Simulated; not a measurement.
# Sr2Mn4O4, a composed functional: a self-consistent calculation at fixed positions

Program: an electronic-structure code (development build), plane waves with its own PAW datasets. The cell is a known structure type with other elements put in, at an estimated volume. It was generated, and needn't be a real material.

## Input

Lengths are in Å, energies in eV and positions fractional. Keys for the starting density, mixing and convergence are left out.

```yaml
crystal:
  lattice:
    - [0.0, 5.589995, 0.0]
    - [5.589995, 0.0, 0.0]
    - [2.794997, 2.794997, -4.915913]
  atoms:
    - { symbol: Sr, position: [0.875, 0.125, 0.75] }
    - { symbol: Sr, position: [0.125, 0.875, 0.25] }
    - { symbol: Mn, position: [0.5, 0.5, 0.0] }
    - { symbol: Mn, position: [0.5, 0.0, 0.5] }
    - { symbol: Mn, position: [0.0, 0.5, 0.0] }
    - { symbol: Mn, position: [0.5, 0.5, 0.5] }
    - { symbol: O, position: [0.385, 0.135, 0.73] }
    - { symbol: O, position: [0.135, 0.385, 0.23] }
    - { symbol: O, position: [0.615, 0.865, 0.27] }
    - { symbol: O, position: [0.865, 0.615, 0.77] }
kpoints:
  mp_grid: { grid: [4, 4, 4], shift: [0.0, 0.0, 0.0] }
magnetization:
  spin_polarized: false
scf:
  occupations: { method: fermi_dirac }
  lower_state_search: "off"
hamiltonian:
  pseudopotentials: { kind: paw }
  xc: { exchange: r2scan, correlation: pbe }
basis:
  ecutwfc: 500
```

## Result

- Free energy: -24994.9334 eV per cell, -2499.4933 eV per atom (its zero depends on the PAW datasets)
- Energy extrapolated to zero smearing: -24994.6939 eV per cell
- Valence electrons: 104
- k-points at the start of the run: 13
- Spin: not polarised

Electrons near each atom are the smooth valence density's integral over a sphere (radii in Å: Sr 1.40, Mn 1.40, O 0.95). The spheres may overlap, only waves up to 11 Å⁻¹ are summed, and the values aren't ionic charges.

| Atom | Electrons |
|---|---|
| Sr 1 | 8.04 |
| Sr 2 | 8.04 |
| Mn 3 | 15.17 |
| Mn 4 | 15.17 |
| Mn 5 | 15.17 |
| Mn 6 | 15.17 |
| O 7 | 5.80 |
| O 8 | 5.80 |
| O 9 | 5.80 |
| O 10 | 5.80 |

Long-wave Fourier components of the smooth valence density, as its integral over the cell times exp(-iG·r), in electrons:

| h k l | d, Å | Re | Im |
|---|---|---|---|
| 0 1 1 | 4.859 | -16.7 | 0.00 |
| 1 0 1 | 4.859 | 16.7 | 0.00 |
| 0 1 0 | 4.859 | -16.7 | 0.00 |
| 1 0 0 | 4.859 | -16.7 | 0.00 |
| 1 -1 1 | 3.080 | 8.32 | 0.00 |
| 1 -1 -1 | 3.080 | -8.32 | 0.00 |
| 1 1 0 | 3.080 | -8.32 | 0.00 |
| 1 1 2 | 3.080 | 8.32 | 0.00 |
| 0 1 2 | 2.827 | -28.0 | 0.00 |
| 0 1 -1 | 2.827 | -28.0 | 0.00 |
| 1 0 2 | 2.827 | -28.0 | 0.00 |
| 1 0 -1 | 2.827 | 28.0 | 0.00 |
| 0 2 1 | 2.795 | 25.3 | 0.00 |
| 2 0 1 | 2.795 | -25.3 | 0.00 |

This state isn't known to be the ground state.
